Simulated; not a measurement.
# Pd2Sr2, revPBE: a self-consistent calculation at fixed positions

Program: an electronic-structure code (development build), plane waves with its own PAW datasets. The cell is a known structure type with other elements put in, at an estimated volume. It was generated, and needn't be a real material.

## Input

Lengths are in Å, energies in eV and positions fractional. Keys for the starting density, mixing and convergence are left out.

```yaml
crystal:
  lattice:
    - [3.770719, 0.0, 0.0]
    - [-1.885359, 3.265544, 0.0]
    - [0.0, 0.0, 6.084119]
  atoms:
    - { symbol: Pd, position: [0.3333, 0.6667, 0.25] }
    - { symbol: Pd, position: [0.6666, 0.3333, 0.75] }
    - { symbol: Sr, position: [0.0, 0.0, 0.0] }
    - { symbol: Sr, position: [0.0, 0.0, 0.5] }
kpoints:
  mp_grid: { grid: [6, 6, 3], shift: [0.0, 0.0, 0.5] }
magnetization:
  spin_polarized: false
scf:
  occupations: { method: fermi_dirac, width: 0.0162 }
  lower_state_search: "off"
hamiltonian:
  pseudopotentials: { kind: paw }
  xc: revpbe
basis:
  ecutwfc: 420
```

## Result

- Free energy: -21051.3391 eV per cell, -5262.8348 eV per atom (its zero depends on the PAW datasets)
- Energy extrapolated to zero smearing: -21051.3391 eV per cell
- Valence electrons: 56
- k-points at the start of the run: 26
- Spin: not polarised

Electrons near each atom are the smooth valence density's integral over a sphere (radii in Å: Pd 1.40, Sr 1.40). The spheres may overlap, only waves up to 11 Å⁻¹ are summed, and the values aren't ionic charges.

| Atom | Electrons |
|---|---|
| Pd 1 | 17.63 |
| Pd 2 | 17.63 |
| Sr 3 | 8.62 |
| Sr 4 | 8.62 |

Long-wave Fourier components of the smooth valence density, as the integral over the cell of the density times exp(-iG·r), in electrons:

| h k l | d, Å | Re | Im |
|---|---|---|---|
| 0 1 0 | 3.265 | -2.21 | 0.00 |
| 1 0 0 | 3.265 | -2.22 | 0.00 |
| 1 -1 0 | 3.265 | -2.22 | 0.00 |
| 0 0 2 | 3.042 | -14.3 | 0.00 |
| 0 1 1 | 2.877 | 19.6 | 0.00 |
| 0 1 -1 | 2.877 | -19.6 | 0.00 |
| 1 0 1 | 2.877 | -19.6 | -0.01 |
| 1 0 -1 | 2.877 | 19.6 | 0.01 |
| 1 -1 1 | 2.877 | 19.6 | 0.01 |
| 1 -1 -1 | 2.877 | -19.6 | -0.01 |
| 0 1 2 | 2.226 | 14.5 | 0.00 |
| 0 1 -2 | 2.226 | 14.5 | 0.00 |
| 1 0 2 | 2.226 | 14.5 | 0.00 |
| 1 0 -2 | 2.226 | 14.5 | 0.00 |

This state isn't known to be the ground state.
